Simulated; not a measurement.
# CuN, LDA +U with spin-orbit coupling: a self-consistent calculation at fixed positions

Program: an electronic-structure code (development build), plane waves with its own PAW datasets. The cell is a known structure type with other elements put in, at an estimated volume. It was generated, and needn't be a real material.

## Input

Lengths are in Å, energies in eV and positions fractional. Keys for the starting density, mixing and convergence are left out.

```yaml
crystal:
  lattice:
    - [0.0, 2.07807527, 2.07807527]
    - [2.07807527, 0.0, 2.07807527]
    - [2.07807527, 2.07807527, 0.0]
  atoms:
    - { symbol: Cu, position: [0.0, 0.0, 0.0] }
    - { symbol: "N", position: [0.5, 0.5, 0.5] }
kpoints:
  mp_grid: { grid: [7, 7, 7], shift: [0.0, 0.0, 0.0] }
magnetization:
  noncollinear: true
  spin_orbit: true
scf:
  occupations: { method: fermi_dirac }
hamiltonian:
  pseudopotentials: { kind: paw_fr }
  xc: lda
  hubbard:
    projectors: all-electron-ortho-atomic
    sites: [{ species: Cu, l: d, u_eff: 6.5 }]
basis:
  ecutwfc: 420
```

## Result

- Free energy: -6926.4766 eV per cell, -3463.2383 eV per atom (its zero depends on the PAW datasets)
- Energy extrapolated to zero smearing: -6926.4604 eV per cell
- Valence electrons: 24
- k-points at the start of the run: 20
- Spin: spinor wavefunctions, with every site's spin moment under 0.01 μB

Electrons near each atom are the smooth valence density's integral over a sphere (radii in Å: Cu 1.40, N 1.02). The spheres may overlap, only waves up to 11 Å⁻¹ are summed, and the values aren't ionic charges.

| Atom | Electrons |
|---|---|
| Cu 1 | 19.22 |
| N 2 | 4.67 |

Eigenvalues of the Hubbard occupation matrices (spin and orbital together):

- Cu 1 3d: 0.89 0.89 0.89 0.89 0.99 0.99 0.99 0.99 0.99 0.99

Long-wave Fourier components of the smooth valence density, as its integral over the cell times exp(-iG·r), in electrons:

| h k l | d, Å | Re | Im |
|---|---|---|---|
| 0 0 1 | 2.400 | 10.3 | 0.00 |
| 0 1 0 | 2.400 | 10.3 | 0.00 |
| 1 0 0 | 2.400 | 10.3 | 0.00 |
| 1 1 1 | 2.400 | 10.3 | 0.00 |
| 0 1 1 | 2.078 | 13.8 | 0.00 |
| 1 0 1 | 2.078 | 13.8 | 0.00 |
| 1 1 0 | 2.078 | 13.8 | 0.00 |
| 1 2 1 | 1.469 | 9.33 | 0.00 |
| 2 1 1 | 1.469 | 9.33 | 0.00 |
| 0 1 -1 | 1.469 | 9.33 | 0.00 |
| 1 0 -1 | 1.469 | 9.33 | 0.00 |
| 1 1 2 | 1.469 | 9.33 | 0.00 |
| 1 -1 0 | 1.469 | 9.33 | 0.00 |
| 0 1 2 | 1.253 | 6.17 | 0.00 |

This state isn't known to be the ground state.
